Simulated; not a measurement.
# TaP, PBE with spin-orbit coupling: a self-consistent calculation at fixed positions

Program: an electronic-structure code (development build), plane waves with its own PAW datasets. The cell is a known structure type with other elements put in, then strained and with its atoms displaced. It was generated, and needn't be a real material.

## Input

Lengths are in Å, energies in eV and positions fractional. Keys for the starting density, mixing and convergence are left out.

```yaml
crystal:
  lattice:
    - [-0.014802, 2.637384, 2.632989]
    - [2.616896, -0.014012, 2.632199]
    - [2.598074, 2.617772, 0.00481]
  atoms:
    - { symbol: Ta, position: [0.987285, 0.991143, 0.996257] }
    - { symbol: P, position: [0.51317, 0.526806, 0.470283] }
kpoints:
  mp_grid: { grid: [6, 6, 6], shift: [0.5, 0.5, 0.5] }
magnetization:
  noncollinear: true
  spin_orbit: true
scf:
  occupations: { method: fermi_dirac }
hamiltonian:
  pseudopotentials: { kind: paw_fr }
  xc: pbe
basis:
  ecutwfc: 420
```

## Result

- Free energy: -10711.1203 eV per cell, -5355.5602 eV per atom (its zero depends on the PAW datasets)
- Energy extrapolated to zero smearing: -10711.0926 eV per cell
- Valence electrons: 18
- k-points at the start of the run: 108
- Spin: spinor wavefunctions, with every site's spin moment under 0.01 μB

Electrons near each atom are the smooth valence density's integral over a sphere (radii in Å: Ta 1.40, P 1.39). The spheres may overlap, only waves up to 11 Å⁻¹ are summed, and the values aren't ionic charges.

| Atom | Electrons |
|---|---|
| Ta 1 | 11.08 |
| P 2 | 4.89 |

Long-wave Fourier components of the smooth valence density, as its integral over the cell times exp(-iG·r), in electrons:

| h k l | d, Å | Re | Im |
|---|---|---|---|
| 1 0 0 | 3.046 | 4.74 | 0.72 |
| 0 1 0 | 3.045 | 4.78 | 0.73 |
| 1 1 1 | 3.023 | 4.65 | 1.21 |
| 0 0 1 | 3.016 | 4.75 | -0.22 |
| 1 0 1 | 2.634 | 6.72 | 0.70 |
| 1 1 0 | 2.630 | 6.62 | 0.44 |
| 0 1 1 | 2.615 | 6.64 | 0.45 |
| 1 -1 0 | 1.868 | 3.13 | 0.09 |
| 2 1 1 | 1.863 | 3.00 | 0.66 |
| 0 1 -1 | 1.859 | 3.06 | 0.03 |
| 1 2 1 | 1.856 | 2.98 | 0.57 |
| 1 0 -1 | 1.853 | 3.02 | 0.12 |
| 1 1 2 | 1.844 | 2.96 | 0.54 |
| 2 0 1 | 1.594 | 2.10 | 0.39 |

This state isn't known to be the ground state.
